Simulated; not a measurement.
# O2AuCr, HSE06: a self-consistent calculation at fixed positions

Program: an electronic-structure code (development build), plane waves with its own PAW datasets. The cell is a known structure type with other elements put in, at an estimated volume. It was generated, and needn't be a real material.

## Input

Lengths are in Å, energies in eV and positions fractional. Keys for the starting density, mixing and convergence are left out.

```yaml
crystal:
  lattice:
    - [1.480808, 2.564835, 0.0]
    - [-1.480808, 2.564835, 0.0]
    - [0.0, -1.709886, 6.115578]
  atoms:
    - { symbol: O, position: [0.125, 0.125, 0.375] }
    - { symbol: O, position: [0.875, 0.875, 0.625] }
    - { symbol: Au, position: [0.0, 0.0, 0.0] }
    - { symbol: Cr, position: [0.5, 0.5, 0.5], spin: 3.0 }
kpoints:
  mp_grid: { grid: [4, 4, 2], shift: [0, 0, 0] }
magnetization:
  spin_polarized: true
scf:
  occupations: { method: fermi_dirac }
hamiltonian:
  pseudopotentials: { kind: paw }
  xc: hse06
basis:
  ecutwfc: 420
```

## Result

The hybrid ran on the mesh above. Its free energy and density were then corrected to a 7×7×3 mesh, by adding the change that a PBE run showed between the two meshes.

- Free energy: -17662.9248 eV per cell, -4415.7312 eV per atom (its zero depends on the PAW datasets)
- Valence electrons: 45
- k-points at the start of the run: 14
- Spin: collinear
- Total spin moment of the cell: about 3.1 μB

Electrons near each atom are the smooth valence density's integral over a sphere (radii in Å: O 0.95, Au 1.40, Cr 1.40). The spheres may overlap, only waves up to 11 Å⁻¹ are summed, and the values aren't ionic charges. The spin moments are the program's own, from other spheres that don't overlap.

| Atom | Electrons | Spin moment, μB |
|---|---|---|
| O 1 | 5.88 | 0.00 |
| O 2 | 5.88 | 0.00 |
| Au 3 | 17.71 | 0.04 |
| Cr 4 | 15.21 | 2.30 |

Long-wave Fourier components of the smooth valence density, as its integral over the cell times exp(-iG·r), in electrons:

| h k l | d, Å | Re | Im |
|---|---|---|---|
| 0 0 1 | 6.116 | -3.63 | 0.00 |
| 0 0 2 | 3.058 | 21.4 | 0.00 |
| 0 1 0 | 2.540 | 7.20 | 0.00 |
| 1 0 0 | 2.540 | 7.20 | 0.00 |
| 1 1 -1 | 2.540 | 7.20 | 0.00 |
| 0 1 -1 | 2.470 | 17.6 | 0.00 |
| 1 0 -1 | 2.470 | 17.6 | 0.00 |
| 1 1 0 | 2.470 | 17.6 | 0.00 |
| 0 1 1 | 2.239 | 8.86 | 0.00 |
| 1 0 1 | 2.239 | 8.86 | 0.00 |
| 1 1 -2 | 2.239 | 8.87 | 0.00 |
| 0 1 -2 | 2.102 | -3.89 | 0.00 |
| 1 0 -2 | 2.102 | -3.89 | 0.00 |
| 1 1 1 | 2.102 | -3.89 | 0.00 |

This state isn't known to be the ground state. A hybrid can settle in a wrong state on a partly filled d or f shell, so these values are doubtful.
